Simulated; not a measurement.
# W2Cd2O8, PBE: a self-consistent calculation at fixed positions

Program: an electronic-structure code (development build), plane waves with its own PAW datasets. The cell matches entry 1001799 of the Crystallography Open Database, at 1.018 times its volume per atom.

## Input

Lengths are in Å, energies in eV and positions fractional. Keys for the starting density, mixing and convergence are left out.

```yaml
crystal:
  lattice:
    - [5.055965, 0.0, 0.0]
    - [-0.131047, 5.106595, 0.0]
    - [0.0, 0.0, 5.901979]
  atoms:
    - { symbol: W, position: [0.0, 0.25, 0.1784] }
    - { symbol: W, position: [0.0, 0.75, 0.8216] }
    - { symbol: Cd, position: [0.5, 0.75, 0.302] }
    - { symbol: Cd, position: [0.5, 0.25, 0.698] }
    - { symbol: O, position: [0.189, 0.454, 0.901] }
    - { symbol: O, position: [0.811, 0.046, 0.901] }
    - { symbol: O, position: [0.811, 0.546, 0.099] }
    - { symbol: O, position: [0.189, 0.954, 0.099] }
    - { symbol: O, position: [0.25, 0.393, 0.36] }
    - { symbol: O, position: [0.75, 0.107, 0.36] }
    - { symbol: O, position: [0.75, 0.607, 0.64] }
    - { symbol: O, position: [0.25, 0.893, 0.64] }
kpoints:
  mp_grid: { grid: [4, 4, 3], shift: [0.5, 0.5, 0.5] }
magnetization:
  spin_polarized: false
scf:
  occupations: { method: fermi_dirac }
  lower_state_search: "off"
hamiltonian:
  pseudopotentials: { kind: paw }
  xc: pbe
basis:
  ecutwfc: 420
```

## Result

- Free energy: -41820.4110 eV per cell, -3485.0343 eV per atom (its zero depends on the PAW datasets)
- Energy extrapolated to zero smearing: -41820.4110 eV per cell
- Valence electrons: 116
- k-points at the start of the run: 16
- Spin: not polarised

Electrons near each atom are the smooth valence density's integral over a sphere (radii in Å: W 1.40, Cd 1.40, O 0.95). The spheres may overlap, only waves up to 11 Å⁻¹ are summed, and the values aren't ionic charges.

| Atom | Electrons |
|---|---|
| W 1 | 13.73 |
| W 2 | 13.73 |
| Cd 3 | 18.65 |
| Cd 4 | 18.65 |
| O 5 | 5.80 |
| O 6 | 5.80 |
| O 7 | 5.80 |
| O 8 | 5.80 |
| O 9 | 5.76 |
| O 10 | 5.76 |
| O 11 | 5.76 |
| O 12 | 5.76 |

Long-wave Fourier components of the smooth valence density, as its integral over the cell times exp(-iG·r), in electrons:

| h k l | d, Å | Re | Im |
|---|---|---|---|
| 0 0 1 | 5.902 | 2.44 | 0.00 |
| 1 0 0 | 5.054 | -4.60 | 0.00 |
| 0 1 1 | 3.862 | 6.67 | 0.00 |
| 0 1 -1 | 3.862 | -6.67 | 0.00 |
| 1 0 1 | 3.839 | 23.7 | 0.00 |
| 1 0 -1 | 3.839 | 23.7 | 0.00 |
| 1 -1 1 | 3.098 | 39.6 | 0.00 |
| 1 -1 -1 | 3.098 | -39.6 | 0.00 |
| 1 1 1 | 3.040 | -36.0 | 0.00 |
| 1 1 -1 | 3.040 | 36.0 | 0.00 |
| 0 0 2 | 2.951 | -27.6 | 0.00 |
| 0 1 2 | 2.555 | -9.76 | 0.00 |
| 0 1 -2 | 2.555 | 9.76 | 0.00 |
| 0 2 0 | 2.553 | -18.7 | 0.00 |

This state isn't known to be the ground state.
